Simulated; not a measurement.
# Rh2Ba6, PBE: a self-consistent calculation at fixed positions

Program: an electronic-structure code (development build), plane waves with its own PAW datasets. The cell is a known structure type with other elements put in, then strained and with its atoms displaced. It was generated, and needn't be a real material.

## Input

Lengths are in Å, energies in eV and positions fractional. Keys for the starting density, mixing and convergence are left out.

```yaml
crystal:
  lattice:
    - [0.012194, 5.018464, 0.010706]
    - [5.01008, 0.012194, -0.009476]
    - [2.530687, 2.493242, -10.318327]
  atoms:
    - { symbol: Rh, position: [0.097724, 0.124925, 0.767313] }
    - { symbol: Rh, position: [0.881703, 0.889342, 0.233523] }
    - { symbol: Ba, position: [0.518191, 0.004266, 0.998817] }
    - { symbol: Ba, position: [0.029201, 0.504482, 0.002329] }
    - { symbol: Ba, position: [0.749306, 0.266524, 0.489385] }
    - { symbol: Ba, position: [0.247165, 0.74124, 0.51717] }
    - { symbol: Ba, position: [0.625482, 0.629091, 0.747103] }
    - { symbol: Ba, position: [0.371848, 0.373623, 0.258732] }
kpoints:
  mp_grid: { grid: [4, 4, 2], shift: [0.5, 0.5, 0.5] }
magnetization:
  spin_polarized: false
scf:
  occupations: { method: fermi_dirac }
  lower_state_search: "off"
hamiltonian:
  pseudopotentials: { kind: paw }
  xc: pbe
basis:
  ecutwfc: 420
```

## Result

- Free energy: -48500.7018 eV per cell, -6062.5877 eV per atom (its zero depends on the PAW datasets)
- Energy extrapolated to zero smearing: -48500.5717 eV per cell
- Valence electrons: 94
- k-points at the start of the run: 16
- Spin: not polarised

Electrons near each atom are the smooth valence density's integral over a sphere (radii in Å: Rh 1.40, Ba 1.40). The spheres may overlap, only waves up to 11 Å⁻¹ are summed, and the values aren't ionic charges.

| Atom | Electrons |
|---|---|
| Rh 1 | 15.98 |
| Rh 2 | 15.97 |
| Ba 3 | 7.48 |
| Ba 4 | 7.47 |
| Ba 5 | 7.48 |
| Ba 6 | 7.48 |
| Ba 7 | 7.48 |
| Ba 8 | 7.47 |

Long-wave Fourier components of the smooth valence density, as its integral over the cell times exp(-iG·r), in electrons:

| h k l | d, Å | Re | Im |
|---|---|---|---|
| 0 0 1 | 10.319 | 2.90 | 0.31 |
| 0 0 2 | 5.159 | -15.3 | 0.00 |
| 1 0 0 | 4.881 | 13.4 | 0.95 |
| 0 1 1 | 4.873 | 12.5 | -0.63 |
| 1 0 1 | 4.872 | 12.4 | 0.77 |
| 0 1 0 | 4.864 | 11.3 | -0.84 |
| 1 0 -1 | 4.063 | -7.56 | -1.03 |
| 0 1 2 | 4.057 | -6.48 | 0.59 |
| 1 0 2 | 4.046 | -10.6 | -1.74 |
| 0 1 -1 | 4.043 | -6.10 | 0.62 |
| 1 1 1 | 3.554 | 15.8 | 2.14 |
| 1 -1 0 | 3.537 | 15.5 | 3.56 |
| 0 0 3 | 3.440 | -6.24 | 0.42 |
| 1 1 0 | 3.361 | 3.40 | 1.39 |

This state isn't known to be the ground state.
